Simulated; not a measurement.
# TmCa15S16, PBE: a self-consistent calculation at fixed positions

Program: an electronic-structure code (development build), plane waves with its own PAW datasets. The cell is a crystal's, with a point defect. It was generated, and needn't be a real material.

## Input

Lengths are in Å, energies in eV and positions fractional. Keys for the starting density, mixing and convergence are left out.

```yaml
crystal:
  lattice:
    - [-5.66590282, 5.66590282, 5.66590282]
    - [5.66590282, -5.66590282, 5.66590282]
    - [5.66590282, 5.66590282, -5.66590282]
  atoms:
    - { symbol: Tm, position: [0.0, 0.0, 0.0], spin: 1.0 }
    - { symbol: Ca, position: [0.0, 0.25, 0.75] }
    - { symbol: Ca, position: [0.0, 0.5, 0.5] }
    - { symbol: Ca, position: [0.0, 0.75, 0.25] }
    - { symbol: Ca, position: [0.25, 0.0, 0.75] }
    - { symbol: Ca, position: [0.25, 0.25, 0.5] }
    - { symbol: Ca, position: [0.25, 0.5, 0.25] }
    - { symbol: Ca, position: [0.25, 0.75, 0.0] }
    - { symbol: Ca, position: [0.5, 0.0, 0.5] }
    - { symbol: Ca, position: [0.5, 0.25, 0.25] }
    - { symbol: Ca, position: [0.5, 0.5, 0.0] }
    - { symbol: Ca, position: [0.5, 0.75, 0.75] }
    - { symbol: Ca, position: [0.75, 0.0, 0.25] }
    - { symbol: Ca, position: [0.75, 0.25, 0.0] }
    - { symbol: Ca, position: [0.75, 0.5, 0.75] }
    - { symbol: Ca, position: [0.75, 0.75, 0.5] }
    - { symbol: S, position: [0.5, 0.5, 0.5] }
    - { symbol: S, position: [0.5, 0.75, 0.25] }
    - { symbol: S, position: [0.5, 0.0, 0.0] }
    - { symbol: S, position: [0.5, 0.25, 0.75] }
    - { symbol: S, position: [0.75, 0.5, 0.25] }
    - { symbol: S, position: [0.75, 0.75, 0.0] }
    - { symbol: S, position: [0.75, 0.0, 0.75] }
    - { symbol: S, position: [0.75, 0.25, 0.5] }
    - { symbol: S, position: [0.0, 0.5, 0.0] }
    - { symbol: S, position: [0.0, 0.75, 0.75] }
    - { symbol: S, position: [0.0, 0.0, 0.5] }
    - { symbol: S, position: [0.0, 0.25, 0.25] }
    - { symbol: S, position: [0.25, 0.5, 0.75] }
    - { symbol: S, position: [0.25, 0.75, 0.5] }
    - { symbol: S, position: [0.25, 0.0, 0.25] }
    - { symbol: S, position: [0.25, 0.25, 0.0] }
kpoints:
  mp_grid: { grid: [3, 3, 3], shift: [0.0, 0.0, 0.0] }
magnetization:
  spin_polarized: true
scf:
  occupations: { method: gaussian, width: 0.0106 }
hamiltonian:
  pseudopotentials: { kind: paw }
  xc: pbe
basis:
  ecutwfc: 420
```

## Result

- Free energy: -54666.6965 eV per cell, -1708.3343 eV per atom (its zero depends on the PAW datasets)
- Energy extrapolated to zero smearing: -54666.6955 eV per cell
- Valence electrons: 269
- k-points at the start of the run: 14 (the crystal's symmetry wasn't imposed)
- Spin: collinear

Electrons near each atom are the smooth valence density's integral over a sphere (radii in Å: Tm 1.40, Ca 1.40, S 1.32). The spheres may overlap, only waves up to 11 Å⁻¹ are summed, and the values aren't ionic charges. The spin moments are the program's own, from other spheres that don't overlap.

| Atom | Electrons | Spin moment, μB |
|---|---|---|
| Tm 1 | 20.84 | 1.25 |
| Ca 2 | 8.47 | 0.00 |
| Ca 3 | 8.48 | 0.00 |
| Ca 4 | 8.47 | 0.00 |
| Ca 5 | 8.47 | 0.00 |
| Ca 6 | 8.47 | 0.00 |
| Ca 7 | 8.47 | 0.00 |
| Ca 8 | 8.47 | 0.00 |
| Ca 9 | 8.48 | 0.00 |
| Ca 10 | 8.47 | 0.00 |
| Ca 11 | 8.48 | 0.00 |
| Ca 12 | 8.47 | 0.00 |
| Ca 13 | 8.47 | 0.00 |
| Ca 14 | 8.47 | 0.00 |
| Ca 15 | 8.47 | 0.00 |
| Ca 16 | 8.47 | 0.00 |
| S 17 | 5.42 | 0.00 |
| S 18 | 5.41 | 0.00 |
| S 19 | 5.42 | 0.00 |
| S 20 | 5.41 | 0.00 |
| S 21 | 5.41 | 0.00 |
| S 22 | 5.41 | 0.00 |
| S 23 | 5.41 | 0.00 |
| S 24 | 5.41 | 0.00 |
| S 25 | 5.42 | 0.00 |
| S 26 | 5.41 | 0.00 |
| S 27 | 5.42 | 0.00 |
| S 28 | 5.41 | 0.00 |
| S 29 | 5.41 | 0.00 |
| S 30 | 5.41 | 0.00 |
| S 31 | 5.41 | 0.00 |
| S 32 | 5.41 | 0.00 |

Long-wave Fourier components of the smooth valence density, as its integral over the cell times exp(-iG·r), in electrons:

| h k l | d, Å | Re | Im |
|---|---|---|---|
| 0 0 1 | 8.013 | 12.5 | 0.00 |
| 0 1 0 | 8.013 | 12.5 | 0.00 |
| 0 1 -1 | 8.013 | 12.5 | 0.00 |
| 1 0 0 | 8.013 | 12.5 | 0.00 |
| 1 0 -1 | 8.013 | 12.5 | 0.00 |
| 1 -1 0 | 8.013 | 12.5 | 0.00 |
| 1 1 -1 | 5.666 | 12.0 | 0.00 |
| 1 -1 1 | 5.666 | 12.0 | 0.00 |
| 1 -1 -1 | 5.666 | 12.0 | 0.00 |
| 0 1 1 | 4.626 | 11.6 | 0.00 |
| 0 1 -2 | 4.626 | 11.6 | 0.00 |
| 0 2 -1 | 4.626 | 11.6 | 0.00 |
| 1 0 1 | 4.626 | 11.6 | 0.00 |
| 1 0 -2 | 4.626 | 11.6 | 0.00 |

This state isn't known to be the ground state. An open f shell has many self-consistent states, and a run often ends in a higher one.
